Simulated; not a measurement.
# Pr3InO, PBE: a self-consistent calculation at fixed positions

Program: an electronic-structure code (development build), plane waves with its own PAW datasets. The cell is disordered. It was generated, and needn't be a real material.

## Input

Lengths are in Å, energies in eV and positions fractional. Keys for the starting density, mixing and convergence are left out.

```yaml
crystal:
  lattice:
    - [5.54017, 0.956031, -0.477136]
    - [0.707923, 5.545191, -0.594891]
    - [0.929175, 0.266035, 4.152079]
  atoms:
    - { symbol: Pr, position: [0.556447, 0.914334, 0.601941] }
    - { symbol: Pr, position: [0.691494, 0.380742, 0.934381] }
    - { symbol: Pr, position: [0.144699, 0.383222, 0.342345] }
    - { symbol: In, position: [0.95894, 0.862532, 0.05215] }
    - { symbol: O, position: [0.326598, 0.738418, 0.209865] }
kpoints:
  mp_grid: { grid: [4, 4, 4], shift: [0.0, 0.0, 0.5] }
magnetization:
  spin_polarized: false
scf:
  occupations: { method: fermi_dirac }
  lower_state_search: "off"
hamiltonian:
  pseudopotentials: { kind: paw }
  xc: pbe
basis:
  ecutwfc: 420
```

## Result

- Free energy: -26968.2914 eV per cell, -5393.6583 eV per atom (its zero depends on the PAW datasets)
- Energy extrapolated to zero smearing: -26967.7103 eV per cell
- Valence electrons: 58
- k-points at the start of the run: 32
- Spin: not polarised

Electrons near each atom are the smooth valence density's integral over a sphere (radii in Å: Pr 1.40, In 1.40, O 0.95). The spheres may overlap, only waves up to 11 Å⁻¹ are summed, and the values aren't ionic charges.

| Atom | Electrons |
|---|---|
| Pr 1 | 10.50 |
| Pr 2 | 10.57 |
| Pr 3 | 10.52 |
| In 4 | 11.68 |
| O 5 | 5.56 |

Long-wave Fourier components of the smooth valence density, as its integral over the cell times exp(-iG·r), in electrons:

| h k l | d, Å | Re | Im |
|---|---|---|---|
| 0 1 0 | 5.354 | 0.61 | 5.46 |
| 1 0 0 | 5.319 | 1.27 | 2.72 |
| 1 1 0 | 4.526 | -0.08 | 3.12 |
| 0 0 1 | 4.212 | 6.87 | -6.83 |
| 1 0 1 | 3.580 | -4.05 | -0.89 |
| 0 1 -1 | 3.411 | -3.99 | -1.39 |
| 1 -1 0 | 3.303 | -3.08 | 3.12 |
| 0 1 1 | 3.218 | 1.87 | 6.60 |
| 1 1 1 | 3.214 | 20.7 | 2.58 |
| 1 0 -1 | 3.080 | 17.4 | 14.1 |
| 1 1 -1 | 2.967 | 13.0 | 5.75 |
| 1 -1 1 | 2.784 | 9.82 | -14.4 |
| 1 2 0 | 2.752 | -5.40 | 8.31 |
| 2 1 0 | 2.737 | 0.98 | 12.4 |

This state isn't known to be the ground state.
